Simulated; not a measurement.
# RbZn4As3, a composed functional: a self-consistent calculation at fixed positions

Program: an electronic-structure code (development build), plane waves with its own PAW datasets. The cell is strained, with displaced atoms. It was generated, and needn't be a real material.

## Input

Lengths are in Å, energies in eV and positions fractional. Keys for the starting density, mixing and convergence are left out.

```yaml
crystal:
  lattice:
    - [4.208098, -0.001088, 0.003398]
    - [-0.001088, 4.204405, -0.000326]
    - [0.008436, -0.000809, 10.448854]
  atoms:
    - { symbol: Rb, position: [0.021705, 0.98614, 0.492968] }
    - { symbol: Zn, position: [0.99066, 0.542955, 0.16875] }
    - { symbol: Zn, position: [0.470577, 0.992066, 0.176357] }
    - { symbol: Zn, position: [0.019481, 0.53223, 0.84898] }
    - { symbol: Zn, position: [0.50754, 0.013948, 0.849514] }
    - { symbol: As, position: [0.486785, 0.496691, 0.309151] }
    - { symbol: As, position: [0.487047, 0.460465, 0.706597] }
    - { symbol: As, position: [0.986995, 0.001204, 0.002693] }
kpoints:
  mp_grid: { grid: [3, 3, 1], shift: [0, 0, 0] }
magnetization:
  spin_polarized: false
scf:
  occupations: { method: methfessel_paxton, width: 0.0811 }
hamiltonian:
  pseudopotentials: { kind: paw }
  xc:
    exchange: pbe
    correlation: pbe
    exx: { coeff: 0.498, omega: 0.199 }
basis:
  ecutwfc: 420
```

## Result

The hybrid ran on the mesh above. Its free energy and density were then corrected to a 4×4×2 mesh, by adding the change that a PBE run showed between the two meshes.

- Free energy: -31127.3434 eV per cell, -3890.9179 eV per atom (its zero depends on the PAW datasets)
- Valence electrons: 102
- k-points at the start of the run: 5
- Spin: not polarised

Electrons near each atom are the smooth valence density's integral over a sphere (radii in Å: Rb 1.40, Zn 1.40, As 1.40). The spheres may overlap, only waves up to 11 Å⁻¹ are summed, and the values aren't ionic charges.

| Atom | Electrons |
|---|---|
| Rb 1 | 7.46 |
| Zn 2 | 11.15 |
| Zn 3 | 11.16 |
| Zn 4 | 11.17 |
| Zn 5 | 11.20 |
| As 6 | 14.18 |
| As 7 | 14.11 |
| As 8 | 14.22 |

Long-wave Fourier components of the smooth valence density, as its integral over the cell times exp(-iG·r), in electrons:

| h k l | d, Å | Re | Im |
|---|---|---|---|
| 0 0 1 | 10.449 | 21.3 | -1.77 |
| 0 0 2 | 5.224 | -19.6 | 4.73 |
| 1 0 0 | 4.208 | -6.39 | -3.77 |
| 0 1 0 | 4.204 | -5.62 | 1.41 |
| 1 0 1 | 3.906 | 13.5 | 0.62 |
| 1 0 -1 | 3.901 | 14.5 | 2.17 |
| 0 1 -1 | 3.901 | 9.10 | 3.26 |
| 0 1 1 | 3.900 | 17.8 | 1.53 |
| 0 0 3 | 3.483 | -11.1 | 3.44 |
| 1 0 2 | 3.280 | 32.8 | 0.26 |
| 0 1 -2 | 3.276 | 31.0 | 2.38 |
| 0 1 2 | 3.275 | 31.3 | -0.54 |
| 1 0 -2 | 3.275 | 32.7 | 4.87 |
| 1 -1 0 | 2.975 | 0.93 | -5.94 |

This state isn't known to be the ground state.
